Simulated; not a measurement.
# TiSe2Li, a composed functional: a self-consistent calculation at fixed positions

Program: an electronic-structure code (development build), plane waves with its own PAW datasets. The cell is a known structure type with other elements put in, at an estimated volume. It was generated, and needn't be a real material.

## Input

Lengths are in Å, energies in eV and positions fractional. Keys for the starting density, mixing and convergence are left out.

```yaml
crystal:
  lattice:
    - [1.788928, 3.098513, 0.0]
    - [-1.788928, 3.098513, 0.0]
    - [0.0, 0.0, 6.400526]
  atoms:
    - { symbol: Ti, position: [0.0, 0.0, 0.0] }
    - { symbol: Se, position: [0.33333, 0.33334, 0.238] }
    - { symbol: Se, position: [0.66667, 0.66666, 0.762] }
    - { symbol: Li, position: [0.0, 0.0, 0.5] }
kpoints:
  mp_grid: { grid: [4, 4, 2], shift: [0, 0, 0] }
magnetization:
  spin_polarized: false
scf:
  occupations: { method: methfessel_paxton, width: 0.0937 }
hamiltonian:
  pseudopotentials: { kind: paw }
  xc: { exchange: pbe, correlation: pbe, exx: { coeff: 0.1 } }
basis:
  ecutwfc: 420
```

## Result

The hybrid ran on the mesh above. Its free energy and density were then corrected to a 6×6×3 mesh, by adding the change that a PBE run showed between the two meshes.

- Free energy: -13648.4545 eV per cell, -3412.1136 eV per atom (its zero depends on the PAW datasets)
- Valence electrons: 47
- k-points at the start of the run: 8
- Spin: not polarised

Electrons near each atom are the smooth valence density's integral over a sphere (radii in Å: Ti 1.40, Se 1.40, Li 1.40). The spheres may overlap, only waves up to 11 Å⁻¹ are summed, and the values aren't ionic charges.

| Atom | Electrons |
|---|---|
| Ti 1 | 10.99 |
| Se 2 | 15.20 |
| Se 3 | 15.20 |
| Li 4 | 2.80 |

Long-wave Fourier components of the smooth valence density, as the integral over the cell of the density times exp(-iG·r), in electrons:

| h k l | d, Å | Re | Im |
|---|---|---|---|
| 0 0 1 | 6.401 | 10.1 | 0.00 |
| 0 0 2 | 3.200 | -13.1 | 0.00 |
| 0 1 0 | 3.099 | -1.83 | 0.00 |
| 1 0 0 | 3.099 | -1.83 | 0.00 |
| 1 1 0 | 3.099 | -1.83 | 0.00 |
| 0 1 1 | 2.789 | -13.7 | 0.00 |
| 0 1 -1 | 2.789 | 22.2 | 0.00 |
| 1 0 1 | 2.789 | -13.7 | 0.00 |
| 1 0 -1 | 2.789 | 22.2 | 0.00 |
| 1 1 1 | 2.789 | 22.2 | 0.00 |
| 1 1 -1 | 2.789 | -13.7 | 0.00 |
| 0 1 2 | 2.226 | 13.2 | 0.00 |
| 0 1 -2 | 2.226 | 17.8 | 0.00 |
| 1 0 2 | 2.226 | 13.2 | 0.00 |

This state isn't known to be the ground state.
